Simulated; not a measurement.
# N2In4F2, r2SCAN: a self-consistent calculation at fixed positions

Program: an electronic-structure code (development build), plane waves with its own PAW datasets. The cell is a known structure type with other elements put in, at an estimated volume, with no exact symmetry. It was generated, and needn't be a real material.

## Input

Lengths are in Å, energies in eV and positions fractional. Keys for the starting density, mixing and convergence are left out.

```yaml
crystal:
  lattice:
    - [0.00748677, 4.70839883, -0.06131332]
    - [4.713832, 0.00748677, -0.0016948]
    - [2.36269143, 2.4314855, -5.68921545]
  atoms:
    - { symbol: "N", position: [0.511464, 0.47419, 0.011929] }
    - { symbol: "N", position: [0.235815, 0.737307, 0.506597] }
    - { symbol: In, position: [0.147789, 0.168371, 0.682384] }
    - { symbol: In, position: [0.898889, 0.40435, 0.176688] }
    - { symbol: In, position: [0.578672, 0.082869, 0.827888] }
    - { symbol: In, position: [0.824272, 0.825888, 0.342712] }
    - { symbol: F, position: [0.008033, 0.000682, 0.995372] }
    - { symbol: F, position: [0.728432, 0.236546, 0.517988] }
kpoints:
  mp_grid: { grid: [4, 4, 3], shift: [0.5, 0.0, 0.0] }
magnetization:
  spin_polarized: false
scf:
  occupations: { method: fermi_dirac }
  lower_state_search: "off"
hamiltonian:
  pseudopotentials: { kind: paw }
  xc: r2scan
basis:
  ecutwfc: 500
```

## Result

- Free energy: -24822.2511 eV per cell, -3102.7814 eV per atom (its zero depends on the PAW datasets)
- Energy extrapolated to zero smearing: -24822.2011 eV per cell
- Valence electrons: 76
- k-points at the start of the run: 24
- Spin: not polarised

Electrons near each atom are the smooth valence density's integral over a sphere (radii in Å: N 1.02, In 1.40, F 0.96). The spheres may overlap, only waves up to 11 Å⁻¹ are summed, and the values aren't ionic charges.

| Atom | Electrons |
|---|---|
| N 1 | 4.43 |
| N 2 | 4.43 |
| In 3 | 12.15 |
| In 4 | 11.80 |
| In 5 | 12.21 |
| In 6 | 11.75 |
| F 7 | 6.98 |
| F 8 | 7.01 |

Long-wave Fourier components of the smooth valence density, as its integral over the cell times exp(-iG·r), in electrons:

| h k l | d, Å | Re | Im |
|---|---|---|---|
| 0 0 1 | 5.656 | -0.48 | 1.38 |
| 1 0 1 | 4.387 | 11.8 | -11.0 |
| 0 1 1 | 4.352 | 12.3 | 10.8 |
| 0 1 0 | 4.350 | 11.7 | -12.6 |
| 1 0 0 | 4.306 | 10.8 | 12.9 |
| 1 1 1 | 3.336 | 0.13 | -2.25 |
| 1 -1 0 | 3.326 | -0.16 | -0.76 |
| 1 0 2 | 2.981 | -11.8 | -11.2 |
| 0 1 2 | 2.946 | -13.6 | 15.1 |
| 0 1 -1 | 2.944 | -12.5 | -15.2 |
| 1 0 -1 | 2.906 | -12.8 | 9.83 |
| 1 1 2 | 2.898 | 3.34 | -0.15 |
| 1 -1 1 | 2.889 | 2.52 | -1.56 |
| 1 1 0 | 2.850 | 3.53 | 0.26 |

This state isn't known to be the ground state.
